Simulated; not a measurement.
# V4O4Cl4H4, PBE +U: a self-consistent calculation at fixed positions

Program: an electronic-structure code (development build), plane waves with its own PAW datasets. The cell is a known structure type with other elements put in, at an estimated volume. It was generated, and needn't be a real material.

## Input

Lengths are in Å, energies in eV and positions fractional. Keys for the starting density, mixing and convergence are left out.

```yaml
crystal:
  lattice:
    - [3.47754289, 0.0, 0.0]
    - [-3.47754289, 6.02327952, 0.0]
    - [0.0, 0.0, 9.70775936]
  atoms:
    - { symbol: V, position: [0.3333, 0.33335, 0.00791] }
    - { symbol: V, position: [0.3333, 0.83335, 0.00791] }
    - { symbol: V, position: [0.6666, 0.16665, 0.50791] }
    - { symbol: V, position: [0.6666, 0.66665, 0.50791] }
    - { symbol: O, position: [0.0, 0.0, 0.0892] }
    - { symbol: O, position: [0.0, 0.5, 0.0892] }
    - { symbol: O, position: [0.0, 0.0, 0.5892] }
    - { symbol: O, position: [0.0, 0.5, 0.5892] }
    - { symbol: Cl, position: [0.3333, 0.33335, 0.3433] }
    - { symbol: Cl, position: [0.3333, 0.83335, 0.3433] }
    - { symbol: Cl, position: [0.6666, 0.16665, 0.8433] }
    - { symbol: Cl, position: [0.6666, 0.66665, 0.8433] }
    - { symbol: H, position: [0.0, 0.0, 0.18] }
    - { symbol: H, position: [0.0, 0.5, 0.18] }
    - { symbol: H, position: [0.0, 0.0, 0.68] }
    - { symbol: H, position: [0.0, 0.5, 0.68] }
kpoints:
  mp_grid: { grid: [6, 3, 2], shift: [0.0, 0.5, 0.0] }
magnetization:
  spin_polarized: true
scf:
  occupations: { method: fermi_dirac, width: 0.0235 }
hamiltonian:
  pseudopotentials: { kind: paw }
  xc: pbe
  hubbard:
    projectors: all-electron-ortho-atomic
    sites: [{ species: V, l: d, u_eff: 1.72 }]
basis:
  ecutwfc: 420
```

## Result

- Free energy: -18306.4450 eV per cell, -1144.1528 eV per atom (its zero depends on the PAW datasets)
- Energy extrapolated to zero smearing: -18306.4450 eV per cell
- Valence electrons: 108
- k-points at the start of the run: 20 (the crystal's symmetry wasn't imposed)
- Spin: collinear
- Total spin moment of the cell: about 0.0 μB

Electrons near each atom are the smooth valence density's integral over a sphere (radii in Å: V 1.40, O 0.95, Cl 1.28, H 0.66). The spheres may overlap, only waves up to 11 Å⁻¹ are summed, and the values aren't ionic charges. The spin moments are the program's own, from other spheres that don't overlap.

| Atom | Electrons | Spin moment, μB |
|---|---|---|
| V 1 | 12.01 | -2.25 |
| V 2 | 12.01 | 2.25 |
| V 3 | 12.01 | -2.25 |
| V 4 | 12.01 | 2.25 |
| O 5 | 5.97 | 0.00 |
| O 6 | 5.97 | 0.00 |
| O 7 | 5.97 | 0.00 |
| O 8 | 5.97 | 0.00 |
| Cl 9 | 6.30 | -0.01 |
| Cl 10 | 6.30 | 0.01 |
| Cl 11 | 6.30 | -0.01 |
| Cl 12 | 6.30 | 0.01 |
| H 13 | 1.31 | 0.00 |
| H 14 | 1.31 | 0.00 |
| H 15 | 1.31 | 0.00 |
| H 16 | 1.31 | 0.00 |

Long-wave Fourier components of the smooth valence density, as its integral over the cell times exp(-iG·r), in electrons:

| h k l | d, Å | Re | Im |
|---|---|---|---|
| 0 0 2 | 4.854 | 41.5 | -6.12 |
| 1 0 0 | 3.012 | -3.72 | -0.01 |
| 1 -2 0 | 3.012 | -3.72 | -0.01 |
| 0 2 0 | 3.012 | -3.71 | 0.00 |
| 1 0 1 | 2.876 | -10.9 | -21.8 |
| 1 0 -1 | 2.876 | 10.9 | -21.8 |
| 1 -2 1 | 2.876 | 10.9 | 21.8 |
| 1 -2 -1 | 2.876 | -10.9 | 21.8 |
| 0 2 1 | 2.876 | 10.9 | 21.8 |
| 0 2 -1 | 2.876 | -10.9 | 21.8 |
| 1 0 2 | 2.559 | -6.82 | -19.4 |
| 1 0 -2 | 2.559 | -6.82 | 19.4 |
| 1 -2 2 | 2.559 | -6.82 | -19.4 |
| 1 -2 -2 | 2.559 | -6.82 | 19.4 |

This state isn't known to be the ground state.
